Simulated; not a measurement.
# Fe2Cs2Se4, r2SCAN0: a self-consistent calculation at fixed positions

Program: an electronic-structure code (development build), plane waves with its own PAW datasets. The cell is a known structure type with other elements put in, at an estimated volume. It was generated, and needn't be a real material.

## Input

Lengths are in Å, energies in eV and positions fractional. Keys for the starting density, mixing and convergence are left out.

```yaml
crystal:
  lattice:
    - [3.736368, 6.06586, 0.0]
    - [3.736368, -6.06586, 0.0]
    - [2.107714, 0.0, -5.216774]
  atoms:
    - { symbol: Fe, position: [0.0, 0.0, 0.75] }
    - { symbol: Fe, position: [0.0, 0.0, 0.25] }
    - { symbol: Cs, position: [0.355, 0.645, 0.75] }
    - { symbol: Cs, position: [0.645, 0.355, 0.25] }
    - { symbol: Se, position: [0.312, 0.106, 0.9] }
    - { symbol: Se, position: [0.894, 0.688, 0.6] }
    - { symbol: Se, position: [0.688, 0.894, 0.1] }
    - { symbol: Se, position: [0.106, 0.312, 0.4] }
kpoints:
  mp_grid: { grid: [2, 2, 2], shift: [0, 0, 0] }
magnetization:
  spin_polarized: false
scf:
  occupations: { method: fermi_dirac }
hamiltonian:
  pseudopotentials: { kind: paw }
  xc: r2scan0
basis:
  ecutwfc: 500
```

## Result

The hybrid ran on the mesh above. Its free energy and density were then corrected to a 3×3×4 mesh, by adding the change that an r2SCAN run showed between the two meshes.

- Free energy: -42249.7381 eV per cell, -5281.2173 eV per atom (its zero depends on the PAW datasets)
- Valence electrons: 114
- k-points at the start of the run: 6
- Spin: not polarised

Electrons near each atom are the smooth valence density's integral over a sphere (radii in Å: Fe 1.40, Cs 1.40, Se 1.40). The spheres may overlap, only waves up to 11 Å⁻¹ are summed, and the values aren't ionic charges.

| Atom | Electrons |
|---|---|
| Fe 1 | 15.73 |
| Fe 2 | 15.73 |
| Cs 3 | 6.70 |
| Cs 4 | 6.70 |
| Se 5 | 15.05 |
| Se 6 | 15.05 |
| Se 7 | 15.05 |
| Se 8 | 15.05 |

Long-wave Fourier components of the smooth valence density, as its integral over the cell times exp(-iG·r), in electrons:

| h k l | d, Å | Re | Im |
|---|---|---|---|
| 1 -1 0 | 6.066 | 41.6 | 0.00 |
| 0 1 0 | 6.016 | 32.7 | 0.00 |
| 1 0 0 | 6.016 | 32.7 | 0.00 |
| 0 1 1 | 4.787 | 11.9 | 0.00 |
| 1 0 1 | 4.787 | -11.9 | 0.00 |
| 1 -1 1 | 3.955 | 19.7 | 0.00 |
| 1 -1 -1 | 3.955 | -19.7 | 0.00 |
| 1 -2 0 | 3.493 | 27.2 | 0.00 |
| 2 -1 0 | 3.493 | 27.2 | 0.00 |
| 1 1 0 | 3.464 | -8.99 | 0.00 |
| 0 1 -1 | 3.428 | 32.6 | 0.00 |
| 1 0 -1 | 3.428 | -32.6 | 0.00 |
| 1 -2 -1 | 3.194 | 24.0 | 0.00 |
| 2 -1 1 | 3.194 | -24.0 | 0.00 |

This state isn't known to be the ground state.
